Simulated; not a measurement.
# Cs2Br6Fe2, r2SCAN: a self-consistent calculation at fixed positions

Program: an electronic-structure code (development build), plane waves with its own PAW datasets. The cell is a known structure type with other elements put in, then strained and with its atoms displaced. It was generated, and needn't be a real material.

## Input

Lengths are in Å, energies in eV and positions fractional. Keys for the starting density, mixing and convergence are left out.

```yaml
crystal:
  lattice:
    - [3.708366, 6.47892, 0.160605]
    - [-3.90972, 6.595172, 0.18149]
    - [-0.017409, 0.164636, 6.330114]
  atoms:
    - { symbol: Cs, position: [0.331015, 0.341608, 0.75922] }
    - { symbol: Cs, position: [0.700431, 0.64688, 0.257423] }
    - { symbol: Br, position: [0.171545, 0.139894, 0.258209] }
    - { symbol: Br, position: [0.849155, 0.297658, 0.772235] }
    - { symbol: Br, position: [0.68982, 0.152249, 0.242861] }
    - { symbol: Br, position: [0.821635, 0.875779, 0.74543] }
    - { symbol: Br, position: [0.148829, 0.685109, 0.248119] }
    - { symbol: Br, position: [0.316736, 0.842833, 0.761801] }
    - { symbol: Fe, position: [0.007237, 0.019007, 0.976271] }
    - { symbol: Fe, position: [0.006718, 0.999462, 0.501622] }
kpoints:
  mp_grid: { grid: [3, 3, 3], shift: [0.5, 0.5, 0.5] }
magnetization:
  spin_polarized: false
scf:
  occupations: { method: fermi_dirac, width: 0.0151 }
  lower_state_search: "off"
hamiltonian:
  pseudopotentials: { kind: paw }
  xc: r2scan
basis:
  ecutwfc: 500
```

## Result

- Free energy: -37110.1353 eV per cell, -3711.0135 eV per atom (its zero depends on the PAW datasets)
- Energy extrapolated to zero smearing: -37110.1353 eV per cell
- Valence electrons: 92
- k-points at the start of the run: 14
- Spin: not polarised

Electrons near each atom are the smooth valence density's integral over a sphere (radii in Å: Cs 1.40, Br 1.40, Fe 1.40). The spheres may overlap, only waves up to 11 Å⁻¹ are summed, and the values aren't ionic charges.

| Atom | Electrons |
|---|---|
| Cs 1 | 6.67 |
| Cs 2 | 6.67 |
| Br 3 | 6.14 |
| Br 4 | 6.24 |
| Br 5 | 6.10 |
| Br 6 | 6.14 |
| Br 7 | 6.10 |
| Br 8 | 6.15 |
| Fe 9 | 15.52 |
| Fe 10 | 15.29 |

Long-wave Fourier components of the smooth valence density, as the integral over the cell of the density times exp(-iG·r), in electrons:

| h k l | d, Å | Re | Im |
|---|---|---|---|
| 0 1 0 | 6.667 | 32.0 | -2.48 |
| 1 1 0 | 6.528 | 30.8 | -1.98 |
| 1 0 0 | 6.493 | 31.5 | -0.52 |
| 0 0 1 | 6.324 | 1.01 | 2.19 |
| 1 1 1 | 4.665 | -1.14 | 1.64 |
| 0 1 1 | 4.659 | 2.54 | 0.76 |
| 1 0 1 | 4.581 | 2.16 | 0.70 |
| 0 1 -1 | 4.520 | -3.29 | -5.68 |
| 1 0 -1 | 4.481 | -2.51 | -0.84 |
| 1 1 -1 | 4.428 | 2.17 | -4.98 |
| 1 2 0 | 3.829 | 26.3 | -4.56 |
| 1 -1 0 | 3.808 | 25.8 | 0.44 |
| 2 1 0 | 3.730 | 25.3 | -4.27 |
| 1 2 1 | 3.347 | -0.25 | -0.83 |

This state isn't known to be the ground state. Spin polarisation was switched off, and a magnetic state may lie much lower.
